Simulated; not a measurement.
# I6C2H2, HSE06: a self-consistent calculation at fixed positions

Program: an electronic-structure code (development build), plane waves with its own PAW datasets. The cell matches entry 5900001 of the Crystallography Open Database, at 1.050 times its volume per atom.

## Input

Lengths are in Å, energies in eV and positions fractional. Keys for the starting density, mixing and convergence are left out.

```yaml
crystal:
  lattice:
    - [3.470825, 6.011641, 0.0]
    - [-3.470825, 6.011641, 0.0]
    - [0.0, 0.0, 7.653092]
  atoms:
    - { symbol: I, position: [0.356, 0.688, 0.0] }
    - { symbol: I, position: [0.312, 0.044, 0.5] }
    - { symbol: I, position: [0.956, 0.356, 0.0] }
    - { symbol: I, position: [0.644, 0.312, 0.5] }
    - { symbol: I, position: [0.688, 0.956, 0.0] }
    - { symbol: I, position: [0.044, 0.644, 0.5] }
    - { symbol: C, position: [0.66667, 0.66666, 0.096] }
    - { symbol: C, position: [0.33334, 0.33333, 0.596] }
    - { symbol: H, position: [0.66667, 0.66666, 0.239] }
    - { symbol: H, position: [0.33334, 0.33333, 0.739] }
kpoints:
  mp_grid: { grid: [2, 2, 1], shift: [0, 0, 0] }
magnetization:
  spin_polarized: false
scf:
  occupations: { method: methfessel_paxton, width: 0.0674 }
hamiltonian:
  pseudopotentials: { kind: paw }
  xc: hse06
basis:
  ecutwfc: 420
```

## Result

The hybrid ran on the mesh above. Its free energy and density were then corrected to a 3×3×3 mesh, by adding the change that a PBE run showed between the two meshes.

- Free energy: -45635.6274 eV per cell, -4563.5627 eV per atom (its zero depends on the PAW datasets)
- Valence electrons: 112
- k-points at the start of the run: 2
- Spin: not polarised

Electrons near each atom are the smooth valence density's integral over a sphere (radii in Å: I 1.40, C 1.06, H 0.66). The spheres may overlap, only waves up to 11 Å⁻¹ are summed, and the values aren't ionic charges.

| Atom | Electrons |
|---|---|
| I 1 | 15.08 |
| I 2 | 15.08 |
| I 3 | 15.08 |
| I 4 | 15.08 |
| I 5 | 15.08 |
| I 6 | 15.08 |
| C 7 | 3.79 |
| C 8 | 3.79 |
| H 9 | 0.86 |
| H 10 | 0.86 |

Long-wave Fourier components of the smooth valence density, as its integral over the cell times exp(-iG·r), in electrons:

| h k l | d, Å | Re | Im |
|---|---|---|---|
| 0 1 0 | 6.012 | -5.29 | 0.00 |
| 1 0 0 | 6.012 | -5.29 | 0.00 |
| 1 1 0 | 6.012 | -5.29 | 0.00 |
| 0 1 1 | 4.728 | 4.26 | 15.6 |
| 0 1 -1 | 4.728 | -4.26 | 15.6 |
| 1 0 1 | 4.728 | 4.26 | 15.6 |
| 1 0 -1 | 4.728 | -4.26 | 15.6 |
| 1 1 1 | 4.728 | -4.26 | -15.6 |
| 1 1 -1 | 4.728 | 4.26 | -15.6 |
| 0 0 2 | 3.826 | 72.4 | -5.68 |
| 1 2 0 | 3.471 | -25.5 | 0.00 |
| 1 -1 0 | 3.471 | -25.5 | 0.00 |
| 2 1 0 | 3.471 | -25.5 | 0.00 |
| 0 1 2 | 3.228 | -0.99 | 2.22 |

This state isn't known to be the ground state.
